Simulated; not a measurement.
# Er2Mg4, PBE: a self-consistent calculation at fixed positions

Program: an electronic-structure code (development build), plane waves with its own PAW datasets. The cell is a known structure type with other elements put in, then strained and with its atoms displaced. It was generated, and needn't be a real material.

## Input

Lengths are in Å, energies in eV and positions fractional. Keys for the starting density, mixing and convergence are left out.

```yaml
crystal:
  lattice:
    - [0.042197, 4.353729, 4.239525]
    - [4.29923, 0.017759, 4.263964]
    - [4.261825, 4.340762, 0.055163]
  atoms:
    - { symbol: Er, position: [0.025893, 0.970934, 0.017206] }
    - { symbol: Er, position: [0.245736, 0.326698, 0.269505] }
    - { symbol: Mg, position: [0.564573, 0.675476, 0.650886] }
    - { symbol: Mg, position: [0.104673, 0.630122, 0.65265] }
    - { symbol: Mg, position: [0.665337, 0.604335, 0.134858] }
    - { symbol: Mg, position: [0.689823, 0.0991, 0.614143] }
kpoints:
  mp_grid: { grid: [4, 4, 4], shift: [0.0, 0.0, 0.5] }
magnetization:
  spin_polarized: false
scf:
  occupations: { method: fermi_dirac }
  lower_state_search: "off"
hamiltonian:
  pseudopotentials: { kind: paw }
  xc: pbe
basis:
  ecutwfc: 420
```

## Result

- Free energy: -31867.4527 eV per cell, -5311.2421 eV per atom (its zero depends on the PAW datasets)
- Energy extrapolated to zero smearing: -31866.8685 eV per cell
- Valence electrons: 84
- k-points at the start of the run: 32
- Spin: not polarised

Electrons near each atom are the smooth valence density's integral over a sphere (radii in Å: Er 1.40, Mg 1.40). The spheres may overlap, only waves up to 11 Å⁻¹ are summed, and the values aren't ionic charges.

| Atom | Electrons |
|---|---|
| Er 1 | 19.97 |
| Er 2 | 19.96 |
| Mg 3 | 8.98 |
| Mg 4 | 9.01 |
| Mg 5 | 8.98 |
| Mg 6 | 8.96 |

Long-wave Fourier components of the smooth valence density, as its integral over the cell times exp(-iG·r), in electrons:

| h k l | d, Å | Re | Im |
|---|---|---|---|
| 1 1 1 | 4.979 | 14.5 | 3.92 |
| 0 1 0 | 4.952 | -0.03 | 1.23 |
| 1 0 0 | 4.913 | 10.0 | -7.87 |
| 0 0 1 | 4.893 | 5.33 | -7.04 |
| 1 0 1 | 4.338 | 1.41 | -2.80 |
| 0 1 1 | 4.259 | -4.88 | 12.1 |
| 1 1 0 | 4.223 | 2.48 | 7.81 |
| 1 1 2 | 3.041 | 25.7 | -11.2 |
| 1 -1 0 | 3.038 | 25.6 | 6.79 |
| 2 1 1 | 3.037 | 25.0 | -20.6 |
| 1 2 1 | 3.027 | 22.2 | -9.55 |
| 0 1 -1 | 3.015 | 27.6 | -3.05 |
| 1 0 -1 | 2.971 | 27.3 | 1.02 |
| 2 1 2 | 2.616 | 13.5 | -24.4 |

This state isn't known to be the ground state.
